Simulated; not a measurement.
# Si4Cu2, PBE: a self-consistent calculation at fixed positions

Program: an electronic-structure code (development build), plane waves with its own PAW datasets. The cell is a known structure type with other elements put in, then strained and with its atoms displaced. It was generated, and needn't be a real material.

## Input

Lengths are in Å, energies in eV and positions fractional. Keys for the starting density, mixing and convergence are left out.

```yaml
crystal:
  lattice:
    - [0.008825, 3.718633, -0.093471]
    - [3.903309, 0.008825, 0.019065]
    - [1.924653, 2.017749, -6.376896]
  atoms:
    - { symbol: Si, position: [0.419872, 0.44007, 0.184081] }
    - { symbol: Si, position: [0.180514, 0.678428, 0.66927] }
    - { symbol: Si, position: [0.338641, 0.851915, 0.318866] }
    - { symbol: Si, position: [0.554901, 0.577754, 0.840614] }
    - { symbol: Cu, position: [0.968903, 0.980054, 0.011033] }
    - { symbol: Cu, position: [0.770164, 0.271291, 0.494825] }
kpoints:
  mp_grid: { grid: [5, 5, 3], shift: [0.0, 0.5, 0.5] }
magnetization:
  spin_polarized: false
scf:
  occupations: { method: fermi_dirac }
  lower_state_search: "off"
hamiltonian:
  pseudopotentials: { kind: paw }
  xc: pbe
basis:
  ecutwfc: 420
```

## Result

- Free energy: -15789.1649 eV per cell, -2631.5275 eV per atom (its zero depends on the PAW datasets)
- Energy extrapolated to zero smearing: -15789.1167 eV per cell
- Valence electrons: 54
- k-points at the start of the run: 38
- Spin: not polarised

Electrons near each atom are the smooth valence density's integral over a sphere (radii in Å: Si 1.40, Cu 1.40). The spheres may overlap, only waves up to 11 Å⁻¹ are summed, and the values aren't ionic charges.

| Atom | Electrons |
|---|---|
| Si 1 | 3.96 |
| Si 2 | 3.81 |
| Si 3 | 3.92 |
| Si 4 | 3.84 |
| Cu 5 | 18.39 |
| Cu 6 | 18.36 |

Long-wave Fourier components of the smooth valence density, as its integral over the cell times exp(-iG·r), in electrons:

| h k l | d, Å | Re | Im |
|---|---|---|---|
| 0 0 1 | 6.334 | 0.08 | -2.13 |
| 0 1 0 | 3.741 | 10.7 | -10.5 |
| 0 1 1 | 3.720 | 14.4 | 14.0 |
| 1 0 1 | 3.614 | 11.5 | -10.9 |
| 1 0 0 | 3.518 | 14.1 | 15.4 |
| 0 0 2 | 3.167 | 26.7 | -0.99 |
| 0 1 -1 | 2.881 | 16.3 | 17.0 |
| 1 0 2 | 2.860 | 15.4 | 15.3 |
| 0 1 2 | 2.852 | 13.5 | -14.6 |
| 1 0 -1 | 2.723 | 11.1 | -10.1 |
| 1 1 1 | 2.698 | -0.10 | 6.69 |
| 1 -1 0 | 2.684 | -0.05 | 1.10 |
| 1 -1 1 | 2.510 | 27.6 | 0.61 |
| 1 1 2 | 2.508 | 26.8 | -0.24 |

This state isn't known to be the ground state.
